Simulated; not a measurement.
# S2CrK, r2SCAN: a self-consistent calculation at fixed positions

Program: an electronic-structure code (development build), plane waves with its own PAW datasets. The cell is a known structure type with other elements put in, at an estimated volume. It was generated, and needn't be a real material.

## Input

Lengths are in Å, energies in eV and positions fractional. Keys for the starting density, mixing and convergence are left out.

```yaml
crystal:
  lattice:
    - [0.0, 3.722065, 0.0]
    - [3.223711, -1.861033, 0.0]
    - [-1.073026, 1.861033, -7.238306]
  atoms:
    - { symbol: S, position: [0.77273, 0.72715, 0.18169] }
    - { symbol: S, position: [0.22727, 0.27285, 0.81831] }
    - { symbol: Cr, position: [0.5, 0.0, 0.0] }
    - { symbol: K, position: [0.0, 0.5, 0.5] }
kpoints:
  mp_grid: { grid: [6, 6, 3], shift: [0.5, 0.5, 0.5] }
magnetization:
  spin_polarized: false
scf:
  occupations: { method: cold, width: 0.0133 }
  lower_state_search: "off"
hamiltonian:
  pseudopotentials: { kind: paw }
  xc: r2scan
basis:
  ecutwfc: 500
```

## Result

- Free energy: -6739.1840 eV per cell, -1684.7960 eV per atom (its zero depends on the PAW datasets)
- Energy extrapolated to zero smearing: -6739.1840 eV per cell
- Valence electrons: 35
- k-points at the start of the run: 54
- Spin: not polarised

Electrons near each atom are the smooth valence density's integral over a sphere (radii in Å: S 1.32, Cr 1.40, K 1.40). The spheres may overlap, only waves up to 11 Å⁻¹ are summed, and the values aren't ionic charges.

| Atom | Electrons |
|---|---|
| S 1 | 5.33 |
| S 2 | 5.33 |
| Cr 3 | 13.05 |
| K 4 | 7.86 |

Long-wave Fourier components of the smooth valence density, as its integral over the cell times exp(-iG·r), in electrons:

| h k l | d, Å | Re | Im |
|---|---|---|---|
| 0 0 1 | 7.238 | 9.40 | 0.00 |
| 0 0 2 | 3.619 | 11.5 | 0.00 |
| 0 1 0 | 3.189 | 3.50 | 0.00 |
| 1 0 0 | 3.188 | -3.50 | 0.00 |
| 1 -1 1 | 3.188 | -3.50 | 0.00 |
| 1 0 1 | 3.090 | -9.31 | 0.00 |
| 1 -1 0 | 3.090 | -9.30 | 0.00 |
| 0 1 -1 | 3.090 | 9.31 | 0.00 |
| 0 1 1 | 2.772 | 17.3 | 0.00 |
| 1 0 -1 | 2.772 | -17.3 | 0.00 |
| 1 -1 2 | 2.772 | -17.3 | 0.00 |
| 1 0 2 | 2.588 | -1.52 | 0.00 |
| 1 -1 -1 | 2.588 | -1.51 | 0.00 |
| 0 1 -2 | 2.588 | 1.52 | 0.00 |

This state isn't known to be the ground state.
